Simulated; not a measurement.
# CdHoYb2O6, PBE: a self-consistent calculation at fixed positions

Program: an electronic-structure code (development build), plane waves with its own PAW datasets. The cell is a known structure type with other elements put in, then strained and with its atoms displaced. It was generated, and needn't be a real material.

## Input

Lengths are in Å, energies in eV and positions fractional. Keys for the starting density, mixing and convergence are left out.

```yaml
crystal:
  lattice:
    - [2.89049, 4.77619, -0.106485]
    - [-2.617739, 4.618717, -0.009212]
    - [-0.197081, -3.204539, 6.003324]
  atoms:
    - { symbol: Cd, position: [0.982352, 0.956121, 0.96686] }
    - { symbol: Ho, position: [0.495523, 0.491987, 0.514405], spin: 5.2 }
    - { symbol: Yb, position: [0.252563, 0.227687, 0.75932], spin: 1.3 }
    - { symbol: Yb, position: [0.747049, 0.758867, 0.265857], spin: 1.3 }
    - { symbol: O, position: [0.74754, 0.757444, 0.807345] }
    - { symbol: O, position: [0.338054, 0.740957, 0.829987] }
    - { symbol: O, position: [0.786904, 0.28592, 0.813543] }
    - { symbol: O, position: [0.225036, 0.287058, 0.19] }
    - { symbol: O, position: [0.663014, 0.215636, 0.120559] }
    - { symbol: O, position: [0.217313, 0.666492, 0.151137] }
kpoints:
  mp_grid: { grid: [4, 4, 3], shift: [0.5, 0.5, 0.0] }
magnetization:
  spin_polarized: true
scf:
  occupations: { method: fermi_dirac, width: 0.0293 }
hamiltonian:
  pseudopotentials: { kind: paw }
  xc: pbe
basis:
  ecutwfc: 420
```

## Result

- Free energy: -50564.6059 eV per cell, -5056.4606 eV per atom (its zero depends on the PAW datasets)
- Energy extrapolated to zero smearing: -50564.5847 eV per cell
- Valence electrons: 125
- k-points at the start of the run: 24
- Spin: collinear
- Total spin moment of the cell: about 4.5 μB

Electrons near each atom are the smooth valence density's integral over a sphere (radii in Å: Cd 1.40, Ho 1.40, Yb 1.40, O 0.95). The spheres may overlap, only waves up to 11 Å⁻¹ are summed, and the values aren't ionic charges. The spin moments are the program's own, from other spheres that don't overlap.

| Atom | Electrons | Spin moment, μB |
|---|---|---|
| Cd 1 | 19.85 | -0.01 |
| Ho 2 | 18.96 | 3.71 |
| Yb 3 | 21.85 | 0.33 |
| Yb 4 | 21.81 | 0.24 |
| O 5 | 5.70 | 0.00 |
| O 6 | 5.54 | 0.00 |
| O 7 | 5.58 | 0.02 |
| O 8 | 5.48 | 0.11 |
| O 9 | 5.52 | 0.01 |
| O 10 | 5.54 | 0.08 |

Long-wave Fourier components of the smooth valence density, as its integral over the cell times exp(-iG·r), in electrons:

| h k l | d, Å | Re | Im |
|---|---|---|---|
| 0 0 1 | 5.961 | 15.0 | 7.13 |
| 1 0 0 | 4.646 | -3.71 | 1.44 |
| 1 1 -1 | 4.563 | -7.41 | -0.02 |
| 0 1 0 | 4.502 | -1.09 | 3.38 |
| 1 0 -1 | 4.353 | 3.54 | -1.52 |
| 1 1 0 | 4.115 | -0.66 | 8.38 |
| 0 1 -1 | 4.082 | 1.73 | -3.21 |
| 1 1 -2 | 3.274 | 52.7 | 11.8 |
| 0 1 1 | 3.245 | 50.7 | 5.39 |
| 1 0 1 | 3.225 | 49.3 | -0.14 |
| 0 0 2 | 2.980 | -20.8 | 6.31 |
| 1 0 -2 | 2.942 | 7.02 | -5.69 |
| 1 1 1 | 2.813 | 13.3 | 11.5 |
| 0 1 -2 | 2.807 | 7.33 | -7.07 |

This state isn't known to be the ground state. An open f shell has many self-consistent states, and a run often ends in a higher one.
